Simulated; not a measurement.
# CaF6Pd, r2SCAN: a self-consistent calculation at fixed positions

Program: an electronic-structure code (development build), plane waves with its own PAW datasets. The cell matches entry 1537399 of the Crystallography Open Database, at 1.002 times its volume per atom.

## Input

Lengths are in Å, energies in eV and positions fractional. Keys for the starting density, mixing and convergence are left out.

```yaml
crystal:
  lattice:
    - [2.59694374, 1.49934221, 4.86697279]
    - [-2.59694374, 1.49934221, 4.86697279]
    - [0.0, -2.99869443, 4.86697279]
  atoms:
    - { symbol: Ca, position: [0.5, 0.5, 0.5] }
    - { symbol: F, position: [0.249, 0.636, 0.905] }
    - { symbol: F, position: [0.905, 0.249, 0.636] }
    - { symbol: F, position: [0.636, 0.905, 0.249] }
    - { symbol: F, position: [0.751, 0.364, 0.095] }
    - { symbol: F, position: [0.095, 0.751, 0.364] }
    - { symbol: F, position: [0.364, 0.095, 0.751] }
    - { symbol: Pd, position: [0.0, 0.0, 0.0] }
kpoints:
  mp_grid: { grid: [4, 4, 4], shift: [0.0, 0.0, 0.0] }
magnetization:
  spin_polarized: false
scf:
  occupations: { method: gaussian, width: 0.0518 }
  lower_state_search: "off"
hamiltonian:
  pseudopotentials: { kind: paw }
  xc: r2scan
basis:
  ecutwfc: 500
```

## Result

- Free energy: -13668.5598 eV per cell, -1708.5700 eV per atom (its zero depends on the PAW datasets)
- Energy extrapolated to zero smearing: -13668.5598 eV per cell
- Valence electrons: 70
- k-points at the start of the run: 14
- Spin: not polarised

Electrons near each atom are the smooth valence density's integral over a sphere (radii in Å: Ca 1.40, F 0.96, Pd 1.40). The spheres may overlap, only waves up to 11 Å⁻¹ are summed, and the values aren't ionic charges.

| Atom | Electrons |
|---|---|
| Ca 1 | 8.60 |
| F 2 | 6.75 |
| F 3 | 6.75 |
| F 4 | 6.75 |
| F 5 | 6.75 |
| F 6 | 6.75 |
| F 7 | 6.75 |
| Pd 8 | 18.26 |

Long-wave Fourier components of the smooth valence density, as its integral over the cell times exp(-iG·r), in electrons:

| h k l | d, Å | Re | Im |
|---|---|---|---|
| 1 1 1 | 4.867 | 16.8 | 0.00 |
| 0 1 0 | 4.299 | 9.00 | 0.00 |
| 0 0 1 | 4.299 | 9.00 | 0.00 |
| 1 0 0 | 4.299 | 9.00 | 0.00 |
| 0 1 1 | 3.829 | 24.0 | 0.00 |
| 1 1 0 | 3.829 | 24.0 | 0.00 |
| 1 0 1 | 3.829 | 24.0 | 0.00 |
| 1 2 1 | 2.834 | 13.3 | 0.00 |
| 1 1 2 | 2.834 | 13.3 | 0.00 |
| 2 1 1 | 2.834 | 13.3 | 0.00 |
| 1 0 -1 | 2.597 | 0.63 | 0.00 |
| 1 -1 0 | 2.597 | 0.63 | 0.00 |
| 0 1 -1 | 2.597 | 0.63 | 0.00 |
| 1 2 2 | 2.449 | 4.69 | 0.00 |

This state isn't known to be the ground state.
